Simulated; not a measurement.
# Ba2Ti2O6, r2SCAN: a self-consistent calculation at fixed positions

Program: an electronic-structure code (development build), plane waves with its own PAW datasets. The cell matches entry 5910149 of the Crystallography Open Database, at 1.040 times its volume per atom.

## Input

Lengths are in Å, energies in eV and positions fractional. Keys for the starting density, mixing and convergence are left out.

```yaml
crystal:
  lattice:
    - [4.02213943, 4.02213943, 0.0]
    - [4.02213943, -4.02213943, 0.0]
    - [0.0, 0.0, 4.02213943]
  atoms:
    - { symbol: Ba, position: [0.0, 0.0, 0.0] }
    - { symbol: Ba, position: [0.5, 0.5, 0.0] }
    - { symbol: Ti, position: [0.0, 0.5, 0.5] }
    - { symbol: Ti, position: [0.5, 0.0, 0.5] }
    - { symbol: O, position: [0.0, 0.5, 0.0] }
    - { symbol: O, position: [0.5, 0.0, 0.0] }
    - { symbol: O, position: [0.25, 0.75, 0.5] }
    - { symbol: O, position: [0.75, 0.25, 0.5] }
    - { symbol: O, position: [0.25, 0.25, 0.5] }
    - { symbol: O, position: [0.75, 0.75, 0.5] }
kpoints:
  mp_grid: { grid: [3, 3, 5], shift: [0.0, 0.0, 0.0] }
magnetization:
  spin_polarized: false
scf:
  occupations: { method: cold, width: 0.0366 }
hamiltonian:
  pseudopotentials: { kind: paw }
  xc: r2scan
basis:
  ecutwfc: 500
```

## Result

- Free energy: -20367.5482 eV per cell, -2036.7548 eV per atom (its zero depends on the PAW datasets)
- Energy extrapolated to zero smearing: -20367.5482 eV per cell
- Valence electrons: 80
- k-points at the start of the run: 9
- Spin: not polarised

Electrons near each atom are the smooth valence density's integral over a sphere (radii in Å: Ba 1.40, Ti 1.40, O 0.95). The spheres may overlap, only waves up to 11 Å⁻¹ are summed, and the values aren't ionic charges.

| Atom | Electrons |
|---|---|
| Ba 1 | 7.43 |
| Ba 2 | 7.43 |
| Ti 3 | 11.54 |
| Ti 4 | 11.54 |
| O 5 | 5.73 |
| O 6 | 5.73 |
| O 7 | 5.73 |
| O 8 | 5.73 |
| O 9 | 5.73 |
| O 10 | 5.73 |

Long-wave Fourier components of the smooth valence density, as its integral over the cell times exp(-iG·r), in electrons:

| h k l | d, Å | Re | Im |
|---|---|---|---|
| 0 0 1 | 4.022 | -17.0 | 0.00 |
| 1 1 0 | 4.022 | -17.0 | 0.00 |
| 1 -1 0 | 4.022 | -17.0 | 0.00 |
| 0 2 0 | 2.844 | 11.0 | 0.00 |
| 1 1 1 | 2.844 | 11.0 | 0.00 |
| 1 1 -1 | 2.844 | 11.0 | 0.00 |
| 1 -1 1 | 2.844 | 11.0 | 0.00 |
| 1 -1 -1 | 2.844 | 11.0 | 0.00 |
| 2 0 0 | 2.844 | 11.0 | 0.00 |
| 0 2 1 | 2.322 | 14.3 | 0.00 |
| 0 2 -1 | 2.322 | 14.3 | 0.00 |
| 2 0 1 | 2.322 | 14.3 | 0.00 |
| 2 0 -1 | 2.322 | 14.3 | 0.00 |
| 0 0 2 | 2.011 | 29.9 | 0.00 |

This state isn't known to be the ground state.
